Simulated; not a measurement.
# CeS, r2SCAN: a self-consistent calculation at fixed positions

Program: an electronic-structure code (development build), plane waves with its own PAW datasets. The cell is a known structure type with other elements put in, at an estimated volume. It was generated, and needn't be a real material.

## Input

Lengths are in Å, energies in eV and positions fractional. Keys for the starting density, mixing and convergence are left out.

```yaml
crystal:
  lattice:
    - [0.0, 3.083697, 3.083697]
    - [3.083697, 0.0, 3.083697]
    - [3.083697, 3.083697, 0.0]
  atoms:
    - { symbol: Ce, position: [0.0, 0.0, 0.0] }
    - { symbol: S, position: [0.5, 0.5, 0.5] }
kpoints:
  mp_grid: { grid: [5, 5, 5], shift: [0.0, 0.0, 0.0] }
magnetization:
  spin_polarized: false
scf:
  occupations: { method: fermi_dirac }
  lower_state_search: "off"
hamiltonian:
  pseudopotentials: { kind: paw }
  xc: r2scan
basis:
  ecutwfc: 500
```

## Result

- Free energy: -7499.5023 eV per cell, -3749.7511 eV per atom (its zero depends on the PAW datasets)
- Energy extrapolated to zero smearing: -7499.3819 eV per cell
- Valence electrons: 18
- k-points at the start of the run: 10
- Spin: not polarised

Electrons near each atom are the smooth valence density's integral over a sphere (radii in Å: Ce 1.40, S 1.32). The spheres may overlap, only waves up to 11 Å⁻¹ are summed, and the values aren't ionic charges.

| Atom | Electrons |
|---|---|
| Ce 1 | 9.20 |
| S 2 | 5.31 |

Long-wave Fourier components of the smooth valence density, as its integral over the cell times exp(-iG·r), in electrons:

| h k l | d, Å | Re | Im |
|---|---|---|---|
| 0 0 1 | 3.561 | 2.41 | 0.00 |
| 0 1 0 | 3.561 | 2.41 | 0.00 |
| 1 0 0 | 3.561 | 2.41 | 0.00 |
| 1 1 1 | 3.561 | 2.41 | 0.00 |
| 0 1 1 | 3.084 | 7.53 | 0.00 |
| 1 0 1 | 3.084 | 7.53 | 0.00 |
| 1 1 0 | 3.084 | 7.53 | 0.00 |
| 0 1 -1 | 2.180 | 3.33 | 0.00 |
| 1 0 -1 | 2.180 | 3.33 | 0.00 |
| 1 1 2 | 2.180 | 3.33 | 0.00 |
| 1 2 1 | 2.180 | 3.33 | 0.00 |
| 1 -1 0 | 2.180 | 3.33 | 0.00 |
| 2 1 1 | 2.180 | 3.33 | 0.00 |
| 0 1 2 | 1.859 | 0.64 | 0.00 |

This state isn't known to be the ground state.
